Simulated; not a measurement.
# IrF6Ba, HSE06: a self-consistent calculation at fixed positions

Program: an electronic-structure code (development build), plane waves with its own PAW datasets. The cell is strained, with displaced atoms. It was generated, and needn't be a real material.

## Input

Lengths are in Å, energies in eV and positions fractional. Keys for the starting density, mixing and convergence are left out.

```yaml
crystal:
  lattice:
    - [3.66982, 2.140123, 2.409152]
    - [-3.65319, 2.080359, 2.436384]
    - [-0.043442, -4.135776, 2.348271]
  atoms:
    - { symbol: Ir, position: [0.984849, 0.000815, 0.960331] }
    - { symbol: F, position: [0.305396, 0.3496, 0.891843] }
    - { symbol: F, position: [0.874532, 0.199764, 0.278845] }
    - { symbol: F, position: [0.306899, 0.959829, 0.210293] }
    - { symbol: F, position: [0.735831, 0.682056, 0.041905] }
    - { symbol: F, position: [0.116396, 0.766327, 0.702911] }
    - { symbol: F, position: [0.659424, 0.061952, 0.788084] }
    - { symbol: Ba, position: [0.480747, 0.521923, 0.508686] }
kpoints:
  mp_grid: { grid: [2, 2, 3], shift: [0, 0, 0] }
magnetization:
  spin_polarized: false
scf:
  occupations: { method: methfessel_paxton, width: 0.0405 }
hamiltonian:
  pseudopotentials: { kind: paw }
  xc: hse06
basis:
  ecutwfc: 420
```

## Result

The hybrid ran on the mesh above. Its free energy and density were then corrected to a 4×4×4 mesh, by adding the change that a PBE run showed between the two meshes.

- Free energy: -22740.9072 eV per cell, -2842.6134 eV per atom (its zero depends on the PAW datasets)
- Valence electrons: 69
- k-points at the start of the run: 8
- Spin: not polarised

Electrons near each atom are the smooth valence density's integral over a sphere (radii in Å: Ir 1.40, F 0.96, Ba 1.40). The spheres may overlap, only waves up to 11 Å⁻¹ are summed, and the values aren't ionic charges.

| Atom | Electrons |
|---|---|
| Ir 1 | 17.13 |
| F 2 | 6.74 |
| F 3 | 6.80 |
| F 4 | 6.80 |
| F 5 | 6.76 |
| F 6 | 6.86 |
| F 7 | 6.89 |
| Ba 8 | 7.37 |

Long-wave Fourier components of the smooth valence density, as its integral over the cell times exp(-iG·r), in electrons:

| h k l | d, Å | Re | Im |
|---|---|---|---|
| 1 0 0 | 4.778 | 7.79 | 0.48 |
| 0 1 0 | 4.771 | 15.4 | 0.82 |
| 0 0 1 | 4.660 | 17.9 | 5.69 |
| 1 -1 0 | 3.661 | 12.7 | 1.03 |
| 1 0 -1 | 3.645 | 7.52 | 2.76 |
| 0 1 -1 | 3.593 | 15.5 | 0.47 |
| 1 1 0 | 3.149 | 13.3 | 3.89 |
| 0 1 1 | 3.123 | 7.66 | -0.60 |
| 1 0 1 | 3.095 | 10.6 | 3.10 |
| 1 -1 -1 | 2.904 | 14.6 | -2.99 |
| 1 1 -1 | 2.889 | 16.3 | 0.67 |
| 1 -1 1 | 2.855 | 14.2 | 2.08 |
| 1 1 1 | 2.397 | -20.4 | 1.14 |
| 2 0 0 | 2.389 | -3.85 | 2.99 |

This state isn't known to be the ground state.
